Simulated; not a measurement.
# SmNi2Si2, PBE: a self-consistent calculation at fixed positions

Program: an electronic-structure code (development build), plane waves with its own PAW datasets. The cell is strained, with displaced atoms. It was generated, and needn't be a real material.

## Input

Lengths are in Å, energies in eV and positions fractional. Keys for the starting density, mixing and convergence are left out.

```yaml
crystal:
  lattice:
    - [0.087353, 3.942521, -0.083595]
    - [3.858605, 0.087353, -0.034185]
    - [2.013933, 2.115086, -4.895428]
  atoms:
    - { symbol: Sm, position: [0.028072, 0.013995, 0.976705] }
    - { symbol: Ni, position: [0.711121, 0.278308, 0.503535] }
    - { symbol: Ni, position: [0.223642, 0.765208, 0.480723] }
    - { symbol: Si, position: [0.362244, 0.372549, 0.270829] }
    - { symbol: Si, position: [0.677654, 0.653164, 0.731324] }
kpoints:
  mp_grid: { grid: [5, 5, 4], shift: [0.5, 0.0, 0.5] }
magnetization:
  spin_polarized: true
scf:
  occupations: { method: fermi_dirac }
hamiltonian:
  pseudopotentials: { kind: paw }
  xc: pbe
basis:
  ecutwfc: 420
```

## Result

- Free energy: -21198.3874 eV per cell, -4239.6775 eV per atom (its zero depends on the PAW datasets)
- Energy extrapolated to zero smearing: -21198.2448 eV per cell
- Valence electrons: 60
- k-points at the start of the run: 50
- Spin: collinear
- Total spin moment of the cell: about 5.7 μB

Electrons near each atom are the smooth valence density's integral over a sphere (radii in Å: Sm 1.40, Ni 1.38, Si 1.40). The spheres may overlap, only waves up to 11 Å⁻¹ are summed, and the values aren't ionic charges. The spin moments are the program's own, from other spheres that don't overlap.

| Atom | Electrons | Spin moment, μB |
|---|---|---|
| Sm 1 | 13.86 | 5.37 |
| Ni 2 | 18.19 | 0.03 |
| Ni 3 | 18.33 | 0.04 |
| Si 4 | 3.95 | -0.01 |
| Si 5 | 4.07 | 0.00 |

Long-wave Fourier components of the smooth valence density, as its integral over the cell times exp(-iG·r), in electrons:

| h k l | d, Å | Re | Im |
|---|---|---|---|
| 0 0 1 | 4.833 | -20.4 | 0.22 |
| 1 0 1 | 3.700 | 6.81 | -0.20 |
| 0 1 1 | 3.601 | 11.2 | 0.51 |
| 1 0 0 | 3.595 | 7.11 | -1.80 |
| 0 1 0 | 3.562 | 6.82 | -0.55 |
| 1 1 1 | 2.818 | -16.4 | -4.49 |
| 1 -1 0 | 2.696 | -15.0 | -9.43 |
| 1 0 2 | 2.546 | 10.6 | 1.46 |
| 0 1 2 | 2.492 | 3.31 | 1.54 |
| 1 1 2 | 2.479 | 31.0 | 4.26 |
| 0 1 -1 | 2.453 | 6.87 | -1.53 |
| 1 0 -1 | 2.444 | 10.1 | -1.91 |
| 0 0 2 | 2.416 | 29.2 | 4.31 |
| 1 1 0 | 2.392 | 30.0 | 0.00 |

This state isn't known to be the ground state. An open f shell has many self-consistent states, and a run often ends in a higher one.
